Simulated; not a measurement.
# Ge2SmNi2, PBE: a self-consistent calculation at fixed positions

Program: an electronic-structure code (development build), plane waves with its own PAW datasets. The cell is a known structure type with other elements put in, then strained and with its atoms displaced. It was generated, and needn't be a real material.

## Input

Lengths are in Å, energies in eV and positions fractional. Keys for the starting density, mixing and convergence are left out.

```yaml
crystal:
  lattice:
    - [-0.052429, 4.193239, -0.047713]
    - [4.131259, -0.052429, -0.033689]
    - [2.077617, 2.124509, -4.849375]
  atoms:
    - { symbol: Ge, position: [0.378154, 0.399194, 0.259706] }
    - { symbol: Ge, position: [0.594349, 0.628879, 0.777078] }
    - { symbol: Sm, position: [0.986851, 0.036448, 0.98717] }
    - { symbol: Ni, position: [0.748425, 0.253602, 0.491092] }
    - { symbol: Ni, position: [0.264978, 0.774093, 0.51102] }
kpoints:
  mp_grid: { grid: [5, 5, 4], shift: [0.5, 0.5, 0.0] }
magnetization:
  spin_polarized: false
scf:
  occupations: { method: fermi_dirac }
  lower_state_search: "off"
hamiltonian:
  pseudopotentials: { kind: paw }
  xc: pbe
basis:
  ecutwfc: 420
```

## Result

- Free energy: -28512.4415 eV per cell, -5702.4883 eV per atom (its zero depends on the PAW datasets)
- Energy extrapolated to zero smearing: -28512.0151 eV per cell
- Valence electrons: 80
- k-points at the start of the run: 51
- Spin: not polarised

Electrons near each atom are the smooth valence density's integral over a sphere (radii in Å: Ge 1.40, Sm 1.40, Ni 1.38). The spheres may overlap, only waves up to 11 Å⁻¹ are summed, and the values aren't ionic charges.

| Atom | Electrons |
|---|---|
| Ge 1 | 13.35 |
| Ge 2 | 13.30 |
| Sm 3 | 13.77 |
| Ni 4 | 17.75 |
| Ni 5 | 17.77 |

Long-wave Fourier components of the smooth valence density, as the integral over the cell of the density times exp(-iG·r), in electrons:

| h k l | d, Å | Re | Im |
|---|---|---|---|
| 0 0 1 | 4.807 | -18.5 | 1.05 |
| 1 0 1 | 3.875 | -0.70 | 2.01 |
| 0 1 1 | 3.818 | -8.33 | 1.88 |
| 1 0 0 | 3.810 | -7.96 | -0.52 |
| 0 1 0 | 3.772 | -4.12 | -1.12 |
| 1 -1 0 | 2.980 | -0.04 | 4.78 |
| 1 1 1 | 2.905 | 0.87 | 0.82 |
| 1 0 2 | 2.575 | 15.0 | 0.23 |
| 0 1 2 | 2.552 | 23.1 | -4.66 |
| 1 -1 1 | 2.538 | 31.6 | 3.69 |
| 1 -1 -1 | 2.528 | 33.3 | 3.38 |
| 1 0 -1 | 2.518 | 16.8 | 2.06 |
| 1 1 2 | 2.517 | 29.8 | -3.06 |
| 0 1 -1 | 2.512 | 17.4 | -1.87 |

This state isn't known to be the ground state. Spin polarisation was switched off, and a magnetic state may lie much lower.
